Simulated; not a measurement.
# O6Rb2TeMg, revPBE: a self-consistent calculation at fixed positions

Program: an electronic-structure code (development build), plane waves with its own PAW datasets. The cell is a known structure type with other elements put in, at an estimated volume. It was generated, and needn't be a real material.

## Input

Lengths are in Å, energies in eV and positions fractional. Keys for the starting density, mixing and convergence are left out.

```yaml
crystal:
  lattice:
    - [0.0, 4.191976, 4.191976]
    - [4.191976, 0.0, 4.191976]
    - [4.191976, 4.191976, 0.0]
  atoms:
    - { symbol: O, position: [0.7392, 0.2608, 0.2608] }
    - { symbol: O, position: [0.2608, 0.7392, 0.2608] }
    - { symbol: O, position: [0.2608, 0.7392, 0.7392] }
    - { symbol: O, position: [0.7392, 0.2608, 0.7392] }
    - { symbol: O, position: [0.2608, 0.2608, 0.7392] }
    - { symbol: O, position: [0.7392, 0.7392, 0.2608] }
    - { symbol: Rb, position: [0.25, 0.25, 0.25] }
    - { symbol: Rb, position: [0.75, 0.75, 0.75] }
    - { symbol: Te, position: [0.5, 0.5, 0.5] }
    - { symbol: Mg, position: [0.0, 0.0, 0.0] }
kpoints:
  mp_grid: { grid: [4, 4, 4], shift: [0.0, 0.0, 0.0] }
magnetization:
  spin_polarized: false
scf:
  occupations: { method: methfessel_paxton, width: 0.0179 }
  lower_state_search: "off"
hamiltonian:
  pseudopotentials: { kind: paw }
  xc: revpbe
basis:
  ecutwfc: 420
```

## Result

- Free energy: -18866.2315 eV per cell, -1886.6231 eV per atom (its zero depends on the PAW datasets)
- Energy extrapolated to zero smearing: -18866.2313 eV per cell
- Valence electrons: 80
- k-points at the start of the run: 8
- Spin: not polarised

Electrons near each atom are the smooth valence density's integral over a sphere (radii in Å: O 0.95, Rb 1.40, Te 1.40, Mg 1.40). The spheres may overlap, only waves up to 11 Å⁻¹ are summed, and the values aren't ionic charges.

| Atom | Electrons |
|---|---|
| O 1 | 5.60 |
| O 2 | 5.60 |
| O 3 | 5.60 |
| O 4 | 5.60 |
| O 5 | 5.60 |
| O 6 | 5.60 |
| Rb 7 | 7.53 |
| Rb 8 | 7.53 |
| Te 9 | 14.71 |
| Mg 10 | 9.05 |

Long-wave Fourier components of the smooth valence density, as its integral over the cell times exp(-iG·r), in electrons:

| h k l | d, Å | Re | Im |
|---|---|---|---|
| 0 0 1 | 4.840 | -6.19 | 0.00 |
| 0 1 0 | 4.840 | -6.19 | 0.00 |
| 1 0 0 | 4.840 | -6.19 | 0.00 |
| 1 1 1 | 4.840 | -6.19 | 0.00 |
| 0 1 1 | 4.192 | 18.2 | 0.00 |
| 1 0 1 | 4.192 | 18.2 | 0.00 |
| 1 1 0 | 4.192 | 18.2 | 0.00 |
| 0 1 -1 | 2.964 | 15.5 | 0.00 |
| 1 0 -1 | 2.964 | 15.5 | 0.00 |
| 1 1 2 | 2.964 | 15.5 | 0.00 |
| 1 2 1 | 2.964 | 15.5 | 0.00 |
| 1 -1 0 | 2.964 | 15.5 | 0.00 |
| 2 1 1 | 2.964 | 15.5 | 0.00 |
| 0 1 2 | 2.528 | -0.79 | 0.00 |

This state isn't known to be the ground state.
